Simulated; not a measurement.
# S4Na2Cr2, PBE: a self-consistent calculation at fixed positions

Program: an electronic-structure code (development build), plane waves with its own PAW datasets. The cell is strained, with displaced atoms. It was generated, and needn't be a real material.

## Input

Lengths are in Å, energies in eV and positions fractional. Keys for the starting density, mixing and convergence are left out.

```yaml
crystal:
  lattice:
    - [5.250586, 3.067607, 0.018308]
    - [-1.718029, 3.011892, 0.010963]
    - [1.757021, 1.050002, 6.522586]
  atoms:
    - { symbol: S, position: [0.220246, 0.482605, 0.785338] }
    - { symbol: S, position: [0.7217, 0.021074, 0.798154] }
    - { symbol: S, position: [0.25754, 0.01624, 0.213815] }
    - { symbol: S, position: [0.739069, 0.435449, 0.221461] }
    - { symbol: Na, position: [0.9783, 0.520431, 0.546054] }
    - { symbol: Na, position: [0.503571, 0.974987, 0.491049] }
    - { symbol: Cr, position: [0.023988, 0.048638, 0.984123], spin: 3, spin_axis: [-0.12119, -0.58085, 0.80494] }
    - { symbol: Cr, position: [0.523663, 0.48768, 0.978134], spin: 3, spin_axis: [0.60073, 0.01301, -0.79935] }
kpoints:
  mp_grid: { grid: [3, 5, 3], shift: [0.0, 0.5, 0.0] }
magnetization:
  noncollinear: true
  spin_orbit: false
scf:
  occupations: { method: gaussian, width: 0.0706 }
hamiltonian:
  pseudopotentials: { kind: paw }
  xc: pbe
basis:
  ecutwfc: 420
```

## Result

- Free energy: -13342.8070 eV per cell, -1667.8509 eV per atom (its zero depends on the PAW datasets)
- Energy extrapolated to zero smearing: -13342.8070 eV per cell
- Valence electrons: 70
- k-points at the start of the run: 23
- Spin: spinor wavefunctions
- Total spin moment of the cell: about (0.0, 0.0, 0.0) μB

Electrons near each atom are the smooth valence density's integral over a sphere (radii in Å: S 1.32, Na 1.40, Cr 1.40). The spheres may overlap, only waves up to 11 Å⁻¹ are summed, and the values aren't ionic charges. The spin moments are the program's own, under a smooth weight round each atom that overlaps its neighbours', so an atom can show some of a neighbour's spin and they needn't add up to the total.

| Atom | Electrons | Spin moment (x, y, z), μB |
|---|---|---|
| S 1 | 5.56 | -0.03, -0.03, 0.07 |
| S 2 | 5.60 | 0.04, 0.03, -0.08 |
| S 3 | 5.34 | 0.00, 0.00, 0.01 |
| S 4 | 5.39 | -0.01, -0.01, 0.01 |
| Na 5 | 8.45 | 0.00, 0.00, 0.01 |
| Na 6 | 8.43 | 0.00, 0.00, -0.01 |
| Cr 7 | 13.45 | -0.96, -0.77, 2.12 |
| Cr 8 | 13.47 | 0.97, 0.78, -2.13 |

Long-wave Fourier components of the smooth valence density, as the integral over the cell of the density times exp(-iG·r), in electrons:

| h k l | d, Å | Re | Im |
|---|---|---|---|
| 0 0 1 | 6.516 | 13.7 | 4.65 |
| 1 0 0 | 5.796 | -0.60 | 1.26 |
| 1 0 1 | 5.177 | 0.05 | 1.73 |
| 1 0 -1 | 3.798 | 0.50 | -3.58 |
| 0 1 0 | 3.467 | -0.23 | -4.35 |
| 1 0 2 | 3.298 | -1.03 | -4.17 |
| 0 0 2 | 3.258 | 20.7 | 2.26 |
| 0 1 1 | 3.069 | -0.73 | -8.80 |
| 0 1 -1 | 3.053 | 0.23 | -2.97 |
| 2 0 1 | 3.007 | 4.46 | -3.48 |
| 1 1 0 | 2.986 | 4.32 | -5.46 |
| 1 -1 0 | 2.965 | 3.55 | -1.13 |
| 2 0 0 | 2.898 | 20.6 | -5.93 |
| 1 1 1 | 2.897 | 21.0 | -4.48 |

This state isn't known to be the ground state.
